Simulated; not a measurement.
# Au3Ga3La3, r2SCAN0: a self-consistent calculation at fixed positions

Program: an electronic-structure code (development build), plane waves with its own PAW datasets. The cell is a known structure type with other elements put in, at an estimated volume. It was generated, and needn't be a real material.

## Input

Lengths are in Å, energies in eV and positions fractional. Keys for the starting density, mixing and convergence are left out.

```yaml
crystal:
  lattice:
    - [8.098218, 0.0, 0.0]
    - [-4.049109, 7.013264, 0.0]
    - [0.0, 0.0, 3.708066]
  atoms:
    - { symbol: Au, position: [0.0, 0.0, 0.0] }
    - { symbol: Au, position: [0.3333, 0.6667, 0.5] }
    - { symbol: Au, position: [0.6667, 0.3333, 0.5] }
    - { symbol: Ga, position: [0.2816, 0.0, 0.5] }
    - { symbol: Ga, position: [0.7184, 0.7184, 0.5] }
    - { symbol: Ga, position: [0.0, 0.2816, 0.5] }
    - { symbol: La, position: [0.6152, 0.0, 0.0] }
    - { symbol: La, position: [0.3848, 0.3848, 0.0] }
    - { symbol: La, position: [0.0, 0.6152, 0.0] }
kpoints:
  mp_grid: { grid: [2, 2, 3], shift: [0, 0, 0] }
magnetization:
  spin_polarized: false
scf:
  occupations: { method: fermi_dirac, width: 0.0377 }
hamiltonian:
  pseudopotentials: { kind: paw }
  xc: r2scan0
basis:
  ecutwfc: 500
```

## Result

The hybrid ran on the mesh above. Its free energy and density were then corrected to a 3×3×5 mesh, by adding the change that an r2SCAN run showed between the two meshes.

- Free energy: -69649.2584 eV per cell, -7738.8065 eV per atom (its zero depends on the PAW datasets)
- Valence electrons: 129
- k-points at the start of the run: 6
- Spin: not polarised

Electrons near each atom are the smooth valence density's integral over a sphere (radii in Å: Au 1.40, Ga 1.40, La 1.40). The spheres may overlap, only waves up to 11 Å⁻¹ are summed, and the values aren't ionic charges.

| Atom | Electrons |
|---|---|
| Au 1 | 17.86 |
| Au 2 | 17.99 |
| Au 3 | 17.99 |
| Ga 4 | 11.91 |
| Ga 5 | 11.91 |
| Ga 6 | 11.91 |
| La 7 | 8.13 |
| La 8 | 8.14 |
| La 9 | 8.13 |

Long-wave Fourier components of the smooth valence density, as the integral over the cell of the density times exp(-iG·r), in electrons:

| h k l | d, Å | Re | Im |
|---|---|---|---|
| 0 1 0 | 7.013 | 2.88 | 0.00 |
| 1 0 0 | 7.013 | 2.88 | 0.00 |
| 1 -1 0 | 7.013 | 2.87 | 0.00 |
| 1 1 0 | 4.049 | 21.6 | -10.8 |
| 2 -1 0 | 4.049 | 21.5 | 10.8 |
| 1 -2 0 | 4.049 | 21.5 | -10.8 |
| 0 0 1 | 3.708 | -27.9 | 0.00 |
| 0 2 0 | 3.507 | -2.16 | 0.00 |
| 2 0 0 | 3.507 | -2.16 | 0.00 |
| 2 -2 0 | 3.507 | -2.11 | 0.00 |
| 0 1 1 | 3.278 | 17.3 | 0.00 |
| 0 1 -1 | 3.278 | 17.3 | 0.00 |
| 1 0 1 | 3.278 | 17.3 | 0.00 |
| 1 0 -1 | 3.278 | 17.3 | 0.00 |

This state isn't known to be the ground state.
